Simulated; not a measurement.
# Br6Rb2Pd, r2SCAN: a self-consistent calculation at fixed positions

Program: an electronic-structure code (development build), plane waves with its own PAW datasets. The cell is a known structure type with other elements put in, then strained and with its atoms displaced. It was generated, and needn't be a real material.

## Input

Lengths are in Å, energies in eV and positions fractional. Keys for the starting density, mixing and convergence are left out.

```yaml
crystal:
  lattice:
    - [-3.750199, 3.979726, 4.205518]
    - [3.997296, -3.968133, 4.425023]
    - [3.851909, 4.069843, -4.194713]
  atoms:
    - { symbol: Br, position: [0.206381, 0.197125, 0.400324] }
    - { symbol: Br, position: [0.211484, 0.797055, 0.002424] }
    - { symbol: Br, position: [0.800629, 0.803657, 0.599631] }
    - { symbol: Br, position: [0.800633, 0.209126, 0.001699] }
    - { symbol: Rb, position: [0.24318, 0.73727, 0.497897] }
    - { symbol: Rb, position: [0.750045, 0.243666, 0.503498] }
    - { symbol: Br, position: [0.353223, 0.353883, 0.002495] }
    - { symbol: Br, position: [0.658525, 0.649234, 0.991249] }
    - { symbol: Pd, position: [0.009663, 0.019087, 0.019671] }
kpoints:
  mp_grid: { grid: [3, 3, 3], shift: [0.5, 0.0, 0.0] }
magnetization:
  spin_polarized: false
scf:
  occupations: { method: fermi_dirac, width: 0.0115 }
  lower_state_search: "off"
hamiltonian:
  pseudopotentials: { kind: paw }
  xc: r2scan
basis:
  ecutwfc: 500
```

## Result

- Free energy: -30307.4100 eV per cell, -3367.4900 eV per atom (its zero depends on the PAW datasets)
- Energy extrapolated to zero smearing: -30307.4100 eV per cell
- Valence electrons: 78
- k-points at the start of the run: 14
- Spin: not polarised

Electrons near each atom are the smooth valence density's integral over a sphere (radii in Å: Br 1.40, Rb 1.40, Pd 1.40). The spheres may overlap, only waves up to 11 Å⁻¹ are summed, and the values aren't ionic charges.

| Atom | Electrons |
|---|---|
| Br 1 | 6.38 |
| Br 2 | 6.21 |
| Br 3 | 6.19 |
| Br 4 | 6.32 |
| Rb 5 | 7.45 |
| Rb 6 | 7.45 |
| Br 7 | 5.92 |
| Br 8 | 5.93 |
| Pd 9 | 17.82 |

Long-wave Fourier components of the smooth valence density, as its integral over the cell times exp(-iG·r), in electrons:

| h k l | d, Å | Re | Im |
|---|---|---|---|
| 0 1 0 | 5.973 | 15.5 | -1.87 |
| 1 0 0 | 5.887 | 16.1 | -0.90 |
| 0 1 -1 | 5.878 | 15.8 | 0.20 |
| 0 0 1 | 5.688 | 14.7 | -1.80 |
| 1 0 -1 | 5.639 | 16.2 | 1.12 |
| 1 -1 0 | 5.545 | 14.3 | 1.12 |
| 1 1 -1 | 4.310 | 17.6 | -2.25 |
| 1 -1 1 | 4.024 | 18.7 | -1.05 |
| 1 -1 -1 | 3.919 | 18.6 | 1.87 |
| 1 1 0 | 3.509 | 21.6 | -1.69 |
| 0 2 -1 | 3.470 | 21.2 | -0.07 |
| 1 0 1 | 3.369 | 4.20 | -2.22 |
| 1 1 -2 | 3.366 | 20.6 | 1.87 |
| 0 1 1 | 3.353 | 4.45 | -3.10 |

This state isn't known to be the ground state.
